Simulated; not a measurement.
# Ni2Te, PBE: a self-consistent calculation at fixed positions

Program: an electronic-structure code (development build), plane waves with its own PAW datasets. The cell is a known structure type with other elements put in, at an estimated volume. It was generated, and needn't be a real material.

## Input

Lengths are in Å, energies in eV and positions fractional. Keys for the starting density, mixing and convergence are left out.

```yaml
crystal:
  lattice:
    - [0.0, 2.923678, 2.923678]
    - [2.923678, 0.0, 2.923678]
    - [2.923678, 2.923678, 0.0]
  atoms:
    - { symbol: Ni, position: [0.25, 0.25, 0.25] }
    - { symbol: Ni, position: [0.75, 0.75, 0.75] }
    - { symbol: Te, position: [0.0, 0.0, 0.0] }
kpoints:
  mp_grid: { grid: [5, 5, 5], shift: [0.0, 0.0, 0.0] }
magnetization:
  spin_polarized: false
scf:
  occupations: { method: fermi_dirac }
  lower_state_search: "off"
hamiltonian:
  pseudopotentials: { kind: paw }
  xc: pbe
basis:
  ecutwfc: 420
```

## Result

- Free energy: -18659.2906 eV per cell, -6219.7635 eV per atom (its zero depends on the PAW datasets)
- Energy extrapolated to zero smearing: -18659.2404 eV per cell
- Valence electrons: 52
- k-points at the start of the run: 10
- Spin: not polarised

Electrons near each atom are the smooth valence density's integral over a sphere (radii in Å: Ni 1.38, Te 1.40). The spheres may overlap, only waves up to 11 Å⁻¹ are summed, and the values aren't ionic charges.

| Atom | Electrons |
|---|---|
| Ni 1 | 17.77 |
| Ni 2 | 17.77 |
| Te 3 | 14.56 |

Long-wave Fourier components of the smooth valence density, as its integral over the cell times exp(-iG·r), in electrons:

| h k l | d, Å | Re | Im |
|---|---|---|---|
| 0 0 1 | 3.376 | 10.2 | 0.00 |
| 0 1 0 | 3.376 | 10.2 | 0.00 |
| 1 0 0 | 3.376 | 10.2 | 0.00 |
| 1 1 1 | 3.376 | 10.2 | 0.00 |
| 0 1 1 | 2.924 | -17.8 | 0.00 |
| 1 0 1 | 2.924 | -17.8 | 0.00 |
| 1 1 0 | 2.924 | -17.8 | 0.00 |
| 0 1 -1 | 2.067 | 27.8 | 0.00 |
| 1 0 -1 | 2.067 | 27.8 | 0.00 |
| 1 1 2 | 2.067 | 27.8 | 0.00 |
| 1 2 1 | 2.067 | 27.8 | 0.00 |
| 1 -1 0 | 2.067 | 27.8 | 0.00 |
| 2 1 1 | 2.067 | 27.8 | 0.00 |
| 0 1 2 | 1.763 | 4.95 | 0.00 |

This state isn't known to be the ground state.
